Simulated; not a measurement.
# Sc6Os2C8, a composed functional: a self-consistent calculation at fixed positions

Program: an electronic-structure code (development build), plane waves with its own PAW datasets. The cell matches entry 4302612 of the Crystallography Open Database, at 1.047 times its volume per atom.

## Input

Lengths are in Å, energies in eV and positions fractional. Keys for the starting density, mixing and convergence are left out.

```yaml
crystal:
  lattice:
    - [6.49552889, 2.27716642, 0.0]
    - [6.49552889, -2.27716642, 0.0]
    - [1.75596051, 0.0, -6.52240449]
  atoms:
    - { symbol: Sc, position: [0.5, 0.5, 0.0] }
    - { symbol: Sc, position: [0.5, 0.5, 0.5] }
    - { symbol: Sc, position: [0.18996, 0.18996, 0.9041] }
    - { symbol: Sc, position: [0.81004, 0.81004, 0.0959] }
    - { symbol: Sc, position: [0.19208, 0.19208, 0.4024] }
    - { symbol: Sc, position: [0.80792, 0.80792, 0.5976] }
    - { symbol: Os, position: [0.99968, 0.99968, 0.7379] }
    - { symbol: Os, position: [0.00032, 0.00032, 0.2621] }
    - { symbol: C, position: [0.7906, 0.4662, 0.685] }
    - { symbol: C, position: [0.5338, 0.2094, 0.315] }
    - { symbol: C, position: [0.2094, 0.5338, 0.315] }
    - { symbol: C, position: [0.4662, 0.7906, 0.685] }
    - { symbol: C, position: [0.5326, 0.2088, 0.814] }
    - { symbol: C, position: [0.7912, 0.4674, 0.186] }
    - { symbol: C, position: [0.4674, 0.7912, 0.186] }
    - { symbol: C, position: [0.2088, 0.5326, 0.814] }
kpoints:
  mp_grid: { grid: [4, 4, 3], shift: [0.0, 0.0, 0.0] }
magnetization:
  spin_polarized: false
scf:
  occupations: { method: fermi_dirac }
  lower_state_search: "off"
hamiltonian:
  pseudopotentials: { kind: paw }
  xc:
    exchange: { pbe: { weight: 1.0, kappa: 1.272, mu: 0.2443 } }
    correlation: lda
basis:
  ecutwfc: 420
```

## Result

- Free energy: -38127.4080 eV per cell, -2382.9630 eV per atom (its zero depends on the PAW datasets)
- Energy extrapolated to zero smearing: -38127.3410 eV per cell
- Valence electrons: 130
- k-points at the start of the run: 17
- Spin: not polarised

Electrons near each atom are the smooth valence density's integral over a sphere (radii in Å: Sc 1.40, Os 1.40, C 1.06). The spheres may overlap, only waves up to 11 Å⁻¹ are summed, and the values aren't ionic charges.

| Atom | Electrons |
|---|---|
| Sc 1 | 9.85 |
| Sc 2 | 9.94 |
| Sc 3 | 9.77 |
| Sc 4 | 9.77 |
| Sc 5 | 9.80 |
| Sc 6 | 9.80 |
| Os 7 | 15.04 |
| Os 8 | 15.04 |
| C 9 | 4.11 |
| C 10 | 4.11 |
| C 11 | 4.11 |
| C 12 | 4.11 |
| C 13 | 4.11 |
| C 14 | 4.11 |
| C 15 | 4.11 |
| C 16 | 4.11 |

Long-wave Fourier components of the smooth valence density, as its integral over the cell times exp(-iG·r), in electrons:

| h k l | d, Å | Re | Im |
|---|---|---|---|
| 0 0 1 | 6.522 | -2.11 | 0.00 |
| 1 1 0 | 6.272 | 17.5 | 0.00 |
| 1 1 1 | 5.255 | -1.92 | 0.00 |
| 0 1 0 | 4.281 | 10.6 | 0.00 |
| 1 0 0 | 4.281 | 10.6 | 0.00 |
| 1 1 -1 | 4.028 | -1.64 | 0.00 |
| 0 1 1 | 3.734 | -1.63 | 0.00 |
| 1 0 1 | 3.734 | -1.63 | 0.00 |
| 0 1 -1 | 3.442 | -1.21 | 0.00 |
| 1 0 -1 | 3.442 | -1.21 | 0.00 |
| 0 0 2 | 3.261 | -10.7 | 0.00 |
| 1 1 2 | 3.261 | -9.90 | 0.00 |
| 2 2 1 | 3.166 | -1.84 | 0.00 |
| 2 2 0 | 3.136 | 14.8 | 0.00 |

This state isn't known to be the ground state.
